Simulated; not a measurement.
# Sb2Te2I2P, PBEsol: a self-consistent calculation at fixed positions

Program: an electronic-structure code (development build), plane waves with its own PAW datasets. The cell is a crystal's, with a point defect. It was generated, and needn't be a real material.

## Input

Lengths are in Å, energies in eV and positions fractional. Keys for the starting density, mixing and convergence are left out.

```yaml
crystal:
  lattice:
    - [7.704186, -0.00141, -0.000939]
    - [0.414773, 6.062061, 3.992099]
    - [-1.199343, -1.034344, 3.995816]
  atoms:
    - { symbol: Sb, position: [0.733984, 0.514858, 0.636385] }
    - { symbol: Sb, position: [0.246966, 0.474742, 0.383713] }
    - { symbol: Te, position: [0.097556, 0.294669, 0.865032] }
    - { symbol: Te, position: [0.924437, 0.731042, 0.098471] }
    - { symbol: I, position: [0.648083, 0.207362, 0.242042] }
    - { symbol: I, position: [0.349127, 0.779465, 0.787716] }
    - { symbol: P, position: [0.008326, 0.90842, 0.678753] }
kpoints:
  mp_grid: { grid: [3, 3, 5], shift: [0.0, 0.0, 0.0] }
magnetization:
  spin_polarized: false
scf:
  occupations: { method: fermi_dirac }
  lower_state_search: "off"
hamiltonian:
  pseudopotentials: { kind: paw }
  xc: pbesol
basis:
  ecutwfc: 420
```

## Result

- Free energy: -42221.4115 eV per cell, -6031.6302 eV per atom (its zero depends on the PAW datasets)
- Energy extrapolated to zero smearing: -42221.3327 eV per cell
- Valence electrons: 101
- k-points at the start of the run: 23
- Spin: not polarised

Electrons near each atom are the smooth valence density's integral over a sphere (radii in Å: Sb 1.40, Te 1.40, I 1.40, P 1.39). The spheres may overlap, only waves up to 11 Å⁻¹ are summed, and the values aren't ionic charges.

| Atom | Electrons |
|---|---|
| Sb 1 | 12.93 |
| Sb 2 | 13.10 |
| Te 3 | 14.13 |
| Te 4 | 14.36 |
| I 5 | 15.02 |
| I 6 | 15.07 |
| P 7 | 4.64 |

Long-wave Fourier components of the smooth valence density, as its integral over the cell times exp(-iG·r), in electrons:

| h k l | d, Å | Re | Im |
|---|---|---|---|
| 1 0 0 | 7.313 | 9.45 | -2.13 |
| 0 1 0 | 6.869 | -21.5 | 2.06 |
| 1 1 0 | 5.434 | 1.89 | 5.25 |
| 1 -1 0 | 4.667 | -9.68 | -0.89 |
| 1 0 -1 | 3.999 | -0.74 | -4.02 |
| 0 1 1 | 3.995 | -0.71 | 2.60 |
| 0 0 1 | 3.906 | 4.23 | 4.94 |
| 1 -1 -1 | 3.902 | 6.48 | -4.54 |
| 2 0 0 | 3.656 | -14.7 | -4.15 |
| 2 1 0 | 3.451 | -20.7 | 7.04 |
| 0 2 0 | 3.435 | -19.2 | 4.64 |
| 1 2 0 | 3.307 | 12.6 | 6.77 |
| 2 0 -1 | 3.212 | 25.0 | 3.66 |
| 1 1 1 | 3.210 | 30.4 | 0.70 |

This state isn't known to be the ground state.
